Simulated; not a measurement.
# ZnPtC6N6, r2SCAN: a self-consistent calculation at fixed positions

Program: an electronic-structure code (development build), plane waves with its own PAW datasets. The cell is strained, with displaced atoms. It was generated, and needn't be a real material.

## Input

Lengths are in Å, energies in eV and positions fractional. Keys for the starting density, mixing and convergence are left out.

```yaml
crystal:
  lattice:
    - [-0.06141291, 5.44239927, 5.45215711]
    - [5.34699097, 0.12003938, 5.27070481]
    - [5.51260359, 5.4265596, -0.04557325]
  atoms:
    - { symbol: Zn, position: [0.4866496, 0.49193687, 0.51119204] }
    - { symbol: Pt, position: [0.99654168, 0.01007974, 0.98828519] }
    - { symbol: C, position: [0.19900877, 0.17625222, 0.80989972] }
    - { symbol: C, position: [0.79765915, 0.79548409, 0.20143971] }
    - { symbol: C, position: [0.81424424, 0.19377099, 0.19074269] }
    - { symbol: C, position: [0.20272579, 0.79786142, 0.80721097] }
    - { symbol: C, position: [0.18615911, 0.80654434, 0.19012908] }
    - { symbol: C, position: [0.80563395, 0.19712995, 0.80052558] }
    - { symbol: "N", position: [0.31482587, 0.29008531, 0.69537643] }
    - { symbol: "N", position: [0.7105415, 0.70317649, 0.29023917] }
    - { symbol: "N", position: [0.69658931, 0.29005476, 0.29806246] }
    - { symbol: "N", position: [0.28910627, 0.70381101, 0.71351857] }
    - { symbol: "N", position: [0.28728456, 0.69769771, 0.30705178] }
    - { symbol: "N", position: [0.71153814, 0.30791128, 0.69314092] }
kpoints:
  mp_grid: { grid: [3, 3, 3], shift: [0.5, 0.5, 0.0] }
magnetization:
  spin_polarized: false
scf:
  occupations: { method: fermi_dirac }
  lower_state_search: "off"
hamiltonian:
  pseudopotentials: { kind: paw }
  xc: r2scan
total_charge: 1
basis:
  ecutwfc: 500
```

## Result

- Free energy: -19668.1355 eV per cell, -1404.8668 eV per atom (its zero depends on the PAW datasets)
- Energy extrapolated to zero smearing: -19668.0048 eV per cell
- Valence electrons: 83
- k-points at the start of the run: 14
- Spin: not polarised

Electrons near each atom are the smooth valence density's integral over a sphere (radii in Å: Zn 1.40, Pt 1.40, C 1.06, N 1.02). The spheres may overlap, only waves up to 11 Å⁻¹ are summed, and the values aren't ionic charges.

| Atom | Electrons |
|---|---|
| Zn 1 | 11.11 |
| Pt 2 | 17.31 |
| C 3 | 4.30 |
| C 4 | 5.37 |
| C 5 | 4.70 |
| C 6 | 5.12 |
| C 7 | 4.50 |
| C 8 | 4.92 |
| N 9 | 5.10 |
| N 10 | 5.81 |
| N 11 | 5.36 |
| N 12 | 5.65 |
| N 13 | 5.24 |
| N 14 | 5.48 |

Long-wave Fourier components of the smooth valence density, as its integral over the cell times exp(-iG·r), in electrons:

| h k l | d, Å | Re | Im |
|---|---|---|---|
| 1 0 0 | 6.340 | 4.23 | -0.37 |
| 0 0 1 | 6.314 | 3.70 | 1.80 |
| 1 1 1 | 6.246 | 4.86 | 0.20 |
| 0 1 0 | 6.062 | 3.80 | -1.18 |
| 0 1 1 | 5.456 | 43.3 | 0.80 |
| 1 1 0 | 5.379 | 43.4 | 1.05 |
| 1 0 1 | 5.372 | 43.6 | 0.60 |
| 1 0 -1 | 3.914 | 13.9 | 1.05 |
| 1 1 2 | 3.867 | 13.9 | 1.62 |
| 2 1 1 | 3.851 | 13.8 | 2.31 |
| 1 -1 0 | 3.790 | 13.7 | 0.07 |
| 0 1 -1 | 3.753 | 14.3 | -0.14 |
| 1 2 1 | 3.752 | 13.4 | -0.44 |
| 0 1 2 | 3.331 | 2.16 | 1.04 |

This state isn't known to be the ground state.
